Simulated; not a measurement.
# NaO2, PBE: a self-consistent calculation at fixed positions

Program: an electronic-structure code (development build), plane waves with its own PAW datasets. The system is an isolated atom, molecule or cluster in a periodic box.

## Input

Lengths are in Å, energies in eV and positions fractional. Keys for the starting density, mixing and convergence are left out.

```yaml
crystal:
  lattice:
    - [14.850334, 0.0, 0.0]
    - [0.0, 14.850334, 0.0]
    - [0.0, 0.0, 14.850334]
  atoms:
    - { symbol: Na, position: [0.5, 0.5, 0.5] }
    - { symbol: O, position: [0.5, 0.5, 0.632332753] }
    - { symbol: O, position: [0.5, 0.5, 0.367667247] }
kpoints:
  mp_grid: { grid: [1, 1, 1], shift: [0.0, 0.0, 0.0] }
magnetization:
  spin_polarized: false
scf:
  occupations: { method: gaussian, width: 0.0431 }
  lower_state_search: "off"
hamiltonian:
  pseudopotentials: { kind: paw }
  xc: pbe
total_charge: 1
basis:
  ecutwfc: 420
```

## Result

- Free energy: -2600.9981 eV per cell, -866.9994 eV per atom (its zero depends on the PAW datasets)
- Energy extrapolated to zero smearing: -2600.9416 eV per cell
- Valence electrons: 20
- k-points at the start of the run: 1
- Spin: not polarised

Electrons near each atom are the smooth valence density's integral over a sphere (radii in Å: Na 1.40, O 0.95). The spheres may overlap, only waves up to 11 Å⁻¹ are summed, and the values aren't ionic charges.

| Atom | Electrons |
|---|---|
| Na 1 | 8.60 |
| O 2 | 5.03 |
| O 3 | 5.03 |

Long-wave Fourier components of the smooth valence density, as its integral over the cell times exp(-iG·r), in electrons:

| h k l | d, Å | Re | Im |
|---|---|---|---|
| 0 0 1 | 14.850 | -16.0 | 0.00 |
| 0 1 0 | 14.850 | -19.7 | 0.00 |
| 1 0 0 | 14.850 | -19.7 | 0.00 |
| 0 1 1 | 10.501 | 15.8 | 0.00 |
| 0 1 -1 | 10.501 | 15.8 | 0.00 |
| 1 0 1 | 10.501 | 15.8 | 0.00 |
| 1 0 -1 | 10.501 | 15.8 | 0.00 |
| 1 1 0 | 10.501 | 19.5 | 0.00 |
| 1 -1 0 | 10.501 | 19.5 | 0.00 |
| 1 1 1 | 8.574 | -15.6 | 0.00 |
| 1 1 -1 | 8.574 | -15.6 | 0.00 |
| 1 -1 1 | 8.574 | -15.6 | 0.00 |
| 1 -1 -1 | 8.574 | -15.6 | 0.00 |
| 0 0 2 | 7.425 | 6.92 | 0.00 |

This state isn't known to be the ground state.
